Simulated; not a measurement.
# Cu2Mo2O4, PBE +U: a self-consistent calculation at fixed positions

Program: an electronic-structure code (development build), plane waves with its own PAW datasets. The cell is a known structure type with other elements put in, at an estimated volume. It was generated, and needn't be a real material.

## Input

Lengths are in Å, energies in eV and positions fractional. Keys for the starting density, mixing and convergence are left out.

```yaml
crystal:
  lattice:
    - [0.79959941, -1.41732241, -2.69463368]
    - [5.3967538, 4.67194629, -2.69463368]
    - [6.19635321, 0.0, 0.0]
  atoms:
    - { symbol: Cu, position: [0.0, 0.0, 0.0], spin: 1.0 }
    - { symbol: Cu, position: [0.5, 0.5, 0.5], spin: -1.0 }
    - { symbol: Mo, position: [0.25, 0.25, 0.25], spin: 2.0 }
    - { symbol: Mo, position: [0.75, 0.75, 0.75], spin: -2.0 }
    - { symbol: O, position: [0.33335, 0.55555, 0.77775] }
    - { symbol: O, position: [0.83335, 0.05555, 0.27775] }
    - { symbol: O, position: [0.16665, 0.94445, 0.72225] }
    - { symbol: O, position: [0.66665, 0.44445, 0.22225] }
kpoints:
  mp_grid: { grid: [6, 4, 4], shift: [0.0, 0.5, 0.0] }
magnetization:
  spin_polarized: true
scf:
  occupations: { method: fermi_dirac }
hamiltonian:
  pseudopotentials: { kind: paw }
  xc: pbe
  hubbard:
    projectors: all-electron-ortho-atomic
    sites: [{ species: Cu, l: d, u_eff: 1.74 }]
basis:
  ecutwfc: 420
```

## Result

- Free energy: -25429.0579 eV per cell, -3178.6322 eV per atom (its zero depends on the PAW datasets)
- Energy extrapolated to zero smearing: -25429.0237 eV per cell
- Valence electrons: 90
- k-points at the start of the run: 48
- Spin: collinear
- Total spin moment of the cell: about 0.0 μB

Electrons near each atom are the smooth valence density's integral over a sphere (radii in Å: Cu 1.40, Mo 1.40, O 0.95). The spheres may overlap, only waves up to 11 Å⁻¹ are summed, and the values aren't ionic charges. The spin moments are the program's own, from other spheres that don't overlap.

| Atom | Electrons | Spin moment, μB |
|---|---|---|
| Cu 1 | 18.50 | 0.00 |
| Cu 2 | 18.50 | 0.00 |
| Mo 3 | 13.05 | 1.34 |
| Mo 4 | 13.05 | -1.34 |
| O 5 | 5.78 | -0.02 |
| O 6 | 5.78 | 0.02 |
| O 7 | 5.78 | -0.02 |
| O 8 | 5.78 | 0.02 |

Long-wave Fourier components of the smooth valence density, as its integral over the cell times exp(-iG·r), in electrons:

| h k l | d, Å | Re | Im |
|---|---|---|---|
| 0 1 1 | 5.924 | 0.61 | 0.00 |
| 0 2 2 | 2.962 | 35.3 | 0.00 |
| 1 0 1 | 2.695 | 26.5 | 0.00 |
| 1 1 0 | 2.695 | 26.5 | 0.00 |
| 0 2 0 | 2.695 | 26.5 | 0.00 |
| 1 2 1 | 2.606 | 43.1 | 0.00 |
| 1 -1 0 | 2.606 | 43.1 | 0.00 |
| 0 1 -1 | 2.606 | 43.1 | 0.00 |
| 1 0 -1 | 2.324 | 23.1 | 0.00 |
| 1 1 2 | 2.324 | 23.1 | 0.00 |
| 0 3 1 | 2.324 | 23.2 | 0.00 |
| 1 3 2 | 2.163 | 1.61 | 0.00 |
| 1 -2 -1 | 2.163 | 1.61 | 0.00 |
| 0 0 2 | 2.163 | 1.59 | 0.00 |

This state isn't known to be the ground state.
